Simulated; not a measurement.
# TmCl2, r2SCAN +U: a self-consistent calculation at fixed positions

Program: an electronic-structure code (development build), plane waves with its own PAW datasets. The cell is a known structure type with other elements put in, at an estimated volume. It was generated, and needn't be a real material.

## Input

Lengths are in Å, energies in eV and positions fractional. Keys for the starting density, mixing and convergence are left out.

```yaml
crystal:
  lattice:
    - [0.0, 3.3284761, 3.3284761]
    - [3.3284761, 0.0, 3.3284761]
    - [3.3284761, 3.3284761, 0.0]
  atoms:
    - { symbol: Tm, position: [0.0, 0.0, 0.0], spin: 1.0 }
    - { symbol: Cl, position: [0.25, 0.25, 0.25] }
    - { symbol: Cl, position: [0.75, 0.75, 0.75] }
kpoints:
  mp_grid: { grid: [5, 5, 5], shift: [0.0, 0.0, 0.0] }
magnetization:
  spin_polarized: true
scf:
  occupations: { method: fermi_dirac }
hamiltonian:
  pseudopotentials: { kind: paw }
  xc: r2scan
  hubbard:
    projectors: all-electron-ortho-atomic
    sites: [{ species: Tm, l: f, u_eff: 5.77 }]
basis:
  ecutwfc: 500
```

## Result

- Free energy: -15097.2963 eV per cell, -5032.4321 eV per atom (its zero depends on the PAW datasets)
- Energy extrapolated to zero smearing: -15097.2963 eV per cell
- Valence electrons: 37
- k-points at the start of the run: 10
- Spin: collinear
- Total spin moment of the cell: about 1.0 μB

Electrons near each atom are the smooth valence density's integral over a sphere (radii in Å: Tm 1.40, Cl 1.28). The spheres may overlap, only waves up to 11 Å⁻¹ are summed, and the values aren't ionic charges. The spin moments are the program's own, from other spheres that don't overlap.

| Atom | Electrons | Spin moment, μB |
|---|---|---|
| Tm 1 | 20.85 | 1.01 |
| Cl 2 | 6.30 | 0.00 |
| Cl 3 | 6.30 | 0.00 |

Eigenvalues of the Hubbard occupation matrices (spin up; spin down):

- Tm 1 4f: 1.00 1.00 1.00 1.00 1.00 1.00 1.00; 0.00 1.00 1.00 1.00 1.00 1.00 1.00

Long-wave Fourier components of the smooth valence density, as the integral over the cell of the density times exp(-iG·r), in electrons:

| h k l | d, Å | Re | Im |
|---|---|---|---|
| 0 0 1 | 3.843 | 17.9 | 0.00 |
| 0 1 0 | 3.843 | 17.9 | 0.00 |
| 1 0 0 | 3.843 | 17.9 | 0.00 |
| 1 1 1 | 3.843 | 17.9 | 0.00 |
| 0 1 1 | 3.329 | 8.66 | 0.00 |
| 1 0 1 | 3.329 | 8.66 | 0.00 |
| 1 1 0 | 3.329 | 8.66 | 0.00 |
| 1 2 1 | 2.354 | 18.1 | 0.00 |
| 2 1 1 | 2.354 | 18.1 | 0.00 |
| 0 1 -1 | 2.354 | 18.1 | 0.00 |
| 1 0 -1 | 2.354 | 18.1 | 0.00 |
| 1 1 2 | 2.354 | 18.1 | 0.00 |
| 1 -1 0 | 2.354 | 18.1 | 0.00 |
| 0 1 2 | 2.007 | 11.9 | 0.00 |

This state isn't known to be the ground state. An open f shell has many self-consistent states, and a run often ends in a higher one.
